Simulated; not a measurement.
# NbF5Rb2, PBE: a self-consistent calculation at fixed positions

Program: an electronic-structure code (development build), plane waves with its own PAW datasets. The cell is a crystal's, with a point defect. It was generated, and needn't be a real material.

## Input

Lengths are in Å, energies in eV and positions fractional. Keys for the starting density, mixing and convergence are left out.

```yaml
crystal:
  lattice:
    - [3.033056, 5.263893, -0.019028]
    - [-3.048164, 5.272616, -0.034453]
    - [0.012197, -0.024416, 4.841288]
  atoms:
    - { symbol: Nb, position: [0.975887, 0.979527, 0.987986] }
    - { symbol: F, position: [0.120922, 0.718112, 0.232239] }
    - { symbol: F, position: [0.152771, 0.160864, 0.191638] }
    - { symbol: F, position: [0.692858, 0.129078, 0.218305] }
    - { symbol: F, position: [0.837257, 0.314346, 0.82652] }
    - { symbol: F, position: [0.884905, 0.812246, 0.772671] }
    - { symbol: Rb, position: [0.36521, 0.331431, 0.654706] }
    - { symbol: Rb, position: [0.67166, 0.657102, 0.307839] }
kpoints:
  mp_grid: { grid: [4, 4, 4], shift: [0.0, 0.5, 0.5] }
magnetization:
  spin_polarized: false
scf:
  occupations: { method: fermi_dirac, width: 0.1176 }
  lower_state_search: "off"
hamiltonian:
  pseudopotentials: { kind: paw }
  xc: pbe
basis:
  ecutwfc: 420
```

## Result

- Free energy: -15133.7575 eV per cell, -1891.7197 eV per atom (its zero depends on the PAW datasets)
- Energy extrapolated to zero smearing: -15133.6000 eV per cell
- Valence electrons: 66
- k-points at the start of the run: 32
- Spin: not polarised

Electrons near each atom are the smooth valence density's integral over a sphere (radii in Å: Nb 1.40, F 0.96, Rb 1.40). The spheres may overlap, only waves up to 11 Å⁻¹ are summed, and the values aren't ionic charges.

| Atom | Electrons |
|---|---|
| Nb 1 | 12.78 |
| F 2 | 6.80 |
| F 3 | 6.70 |
| F 4 | 6.79 |
| F 5 | 6.75 |
| F 6 | 6.87 |
| Rb 7 | 7.47 |
| Rb 8 | 7.46 |

Long-wave Fourier components of the smooth valence density, as its integral over the cell times exp(-iG·r), in electrons:

| h k l | d, Å | Re | Im |
|---|---|---|---|
| 0 1 0 | 5.273 | 9.61 | -2.88 |
| 1 1 0 | 5.268 | 9.73 | 9.15 |
| 1 0 0 | 5.260 | 16.7 | 8.32 |
| 0 0 1 | 4.841 | 12.0 | -6.62 |
| 0 1 -1 | 3.583 | 7.45 | 2.75 |
| 1 1 -1 | 3.583 | 15.0 | 0.02 |
| 1 0 -1 | 3.563 | 18.0 | 1.79 |
| 1 0 1 | 3.561 | 9.46 | 5.17 |
| 0 1 1 | 3.550 | 14.9 | -6.23 |
| 1 1 1 | 3.547 | 6.40 | -1.56 |
| 1 2 0 | 3.045 | -1.57 | 4.28 |
| 1 -1 0 | 3.041 | 10.4 | -3.52 |
| 2 1 0 | 3.038 | 9.32 | 5.04 |
| 0 2 0 | 2.637 | -11.9 | -3.08 |

This state isn't known to be the ground state.
